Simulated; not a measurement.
# B2La2Ru2Ni2, r2SCANh: a self-consistent calculation at fixed positions

Program: an electronic-structure code (development build), plane waves with its own PAW datasets. The cell is a known structure type with other elements put in, at an estimated volume. It was generated, and needn't be a real material.

## Input

Lengths are in Å, energies in eV and positions fractional. Keys for the starting density, mixing and convergence are left out.

```yaml
crystal:
  lattice:
    - [3.922084, 0.0, 0.0]
    - [0.0, 3.922084, 0.0]
    - [0.0, 0.0, 8.033438]
  atoms:
    - { symbol: B, position: [0.75, 0.75, 0.44] }
    - { symbol: B, position: [0.25, 0.25, 0.56] }
    - { symbol: La, position: [0.25, 0.25, 0.17] }
    - { symbol: La, position: [0.75, 0.75, 0.83] }
    - { symbol: Ru, position: [0.75, 0.75, 0.18] }
    - { symbol: Ru, position: [0.25, 0.25, 0.82] }
    - { symbol: Ni, position: [0.75, 0.25, 0.5] }
    - { symbol: Ni, position: [0.25, 0.75, 0.5] }
kpoints:
  mp_grid: { grid: [3, 3, 2], shift: [0, 0, 0] }
magnetization:
  spin_polarized: false
scf:
  occupations: { method: methfessel_paxton, width: 0.0173 }
hamiltonian:
  pseudopotentials: { kind: paw }
  xc: r2scanh
basis:
  ecutwfc: 500
```

## Result

The hybrid ran on the mesh above. Its free energy and density were then corrected to a 5×5×3 mesh, by adding the change that an r2SCAN run showed between the two meshes.

- Free energy: -36310.3676 eV per cell, -4538.7960 eV per atom (its zero depends on the PAW datasets)
- Valence electrons: 96
- k-points at the start of the run: 6
- Spin: not polarised

Electrons near each atom are the smooth valence density's integral over a sphere (radii in Å: B 1.15, La 1.40, Ru 1.40, Ni 1.38). The spheres may overlap, only waves up to 11 Å⁻¹ are summed, and the values aren't ionic charges.

| Atom | Electrons |
|---|---|
| B 1 | 3.00 |
| B 2 | 3.00 |
| La 3 | 8.48 |
| La 4 | 8.48 |
| Ru 5 | 15.53 |
| Ru 6 | 15.53 |
| Ni 7 | 18.15 |
| Ni 8 | 18.15 |

Long-wave Fourier components of the smooth valence density, as its integral over the cell times exp(-iG·r), in electrons:

| h k l | d, Å | Re | Im |
|---|---|---|---|
| 0 0 1 | 8.033 | -17.8 | 0.00 |
| 0 0 2 | 4.017 | 11.5 | 0.00 |
| 0 1 1 | 3.525 | 12.4 | 0.00 |
| 0 1 -1 | 3.525 | -12.4 | 0.00 |
| 1 0 1 | 3.525 | 12.4 | 0.00 |
| 1 0 -1 | 3.525 | -12.4 | 0.00 |
| 0 1 2 | 2.806 | 6.43 | 0.00 |
| 0 1 -2 | 2.806 | -6.43 | 0.00 |
| 1 0 2 | 2.806 | 6.43 | 0.00 |
| 1 0 -2 | 2.806 | -6.43 | 0.00 |
| 1 1 0 | 2.773 | -0.98 | 0.00 |
| 1 -1 0 | 2.773 | 0.98 | 0.00 |
| 0 0 3 | 2.678 | -50.1 | 0.00 |
| 1 1 1 | 2.622 | -33.6 | 0.00 |

This state isn't known to be the ground state.
